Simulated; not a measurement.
# Tb8As8, PBE: a self-consistent calculation at fixed positions

Program: an electronic-structure code (development build), plane waves with its own PAW datasets. The cell is strained, with displaced atoms. It was generated, and needn't be a real material.

## Input

Lengths are in Å, energies in eV and positions fractional. Keys for the starting density, mixing and convergence are left out.

```yaml
crystal:
  lattice:
    - [-5.756948, -5.74117, 0.071142]
    - [5.692852, -0.007045, 5.768123]
    - [-5.744686, -0.083403, 5.819958]
  atoms:
    - { symbol: Tb, position: [0.995253, 0.973385, 0.036695] }
    - { symbol: Tb, position: [0.04877, 0.493111, 0.978174] }
    - { symbol: Tb, position: [0.510808, 0.995674, 0.494667] }
    - { symbol: Tb, position: [0.019661, 0.009444, 0.499591] }
    - { symbol: Tb, position: [0.481629, 0.514779, 0.505457] }
    - { symbol: Tb, position: [0.034608, 0.51924, 0.458283] }
    - { symbol: Tb, position: [0.553797, 0.012741, 0.98975] }
    - { symbol: Tb, position: [0.481949, 0.438189, 0.017364] }
    - { symbol: As, position: [0.56657, 0.297278, 0.198255] }
    - { symbol: As, position: [0.518894, 0.713148, 0.241235] }
    - { symbol: As, position: [0.063217, 0.284863, 0.730813] }
    - { symbol: As, position: [0.510539, 0.233375, 0.74005] }
    - { symbol: As, position: [0.987993, 0.697326, 0.747253] }
    - { symbol: As, position: [0.533879, 0.785349, 0.719002] }
    - { symbol: As, position: [0.992973, 0.269081, 0.247455] }
    - { symbol: As, position: [0.970254, 0.719032, 0.264386] }
kpoints:
  mp_grid: { grid: [3, 3, 3], shift: [0.0, 0.0, 0.5] }
magnetization:
  spin_polarized: false
scf:
  occupations: { method: fermi_dirac }
  lower_state_search: "off"
hamiltonian:
  pseudopotentials: { kind: paw }
  xc: pbe
basis:
  ecutwfc: 420
```

## Result

- Free energy: -118375.4913 eV per cell, -7398.4682 eV per atom (its zero depends on the PAW datasets)
- Energy extrapolated to zero smearing: -118372.3615 eV per cell
- Valence electrons: 272
- k-points at the start of the run: 14
- Spin: not polarised

Electrons near each atom are the smooth valence density's integral over a sphere (radii in Å: Tb 1.40, As 1.40). The spheres may overlap, only waves up to 11 Å⁻¹ are summed, and the values aren't ionic charges.

| Atom | Electrons |
|---|---|
| Tb 1 | 16.93 |
| Tb 2 | 17.09 |
| Tb 3 | 16.95 |
| Tb 4 | 16.83 |
| Tb 5 | 17.20 |
| Tb 6 | 17.02 |
| Tb 7 | 16.84 |
| Tb 8 | 17.07 |
| As 9 | 14.35 |
| As 10 | 14.39 |
| As 11 | 14.42 |
| As 12 | 14.16 |
| As 13 | 14.13 |
| As 14 | 14.30 |
| As 15 | 14.40 |
| As 16 | 14.28 |

Long-wave Fourier components of the smooth valence density, as its integral over the cell times exp(-iG·r), in electrons:

| h k l | d, Å | Re | Im |
|---|---|---|---|
| 1 0 1 | 6.710 | 6.68 | -0.28 |
| 0 1 0 | 6.611 | -13.5 | -3.18 |
| 1 -1 0 | 6.601 | -2.26 | 8.30 |
| 0 0 1 | 6.581 | -1.45 | -6.23 |
| 0 1 1 | 5.793 | 0.66 | -5.62 |
| 1 -1 1 | 5.718 | -2.17 | -15.0 |
| 1 0 0 | 5.702 | 0.12 | 2.51 |
| 1 1 1 | 4.096 | -1.76 | -4.04 |
| 1 0 2 | 4.088 | -1.96 | 5.06 |
| 2 -1 1 | 4.065 | 1.07 | 16.0 |
| 1 -2 0 | 4.052 | 2.02 | -0.52 |
| 1 -1 -1 | 4.032 | 1.46 | -0.15 |
| 0 1 -1 | 4.011 | -3.06 | -18.8 |
| 1 1 2 | 3.512 | 10.3 | -1.37 |

This state isn't known to be the ground state.
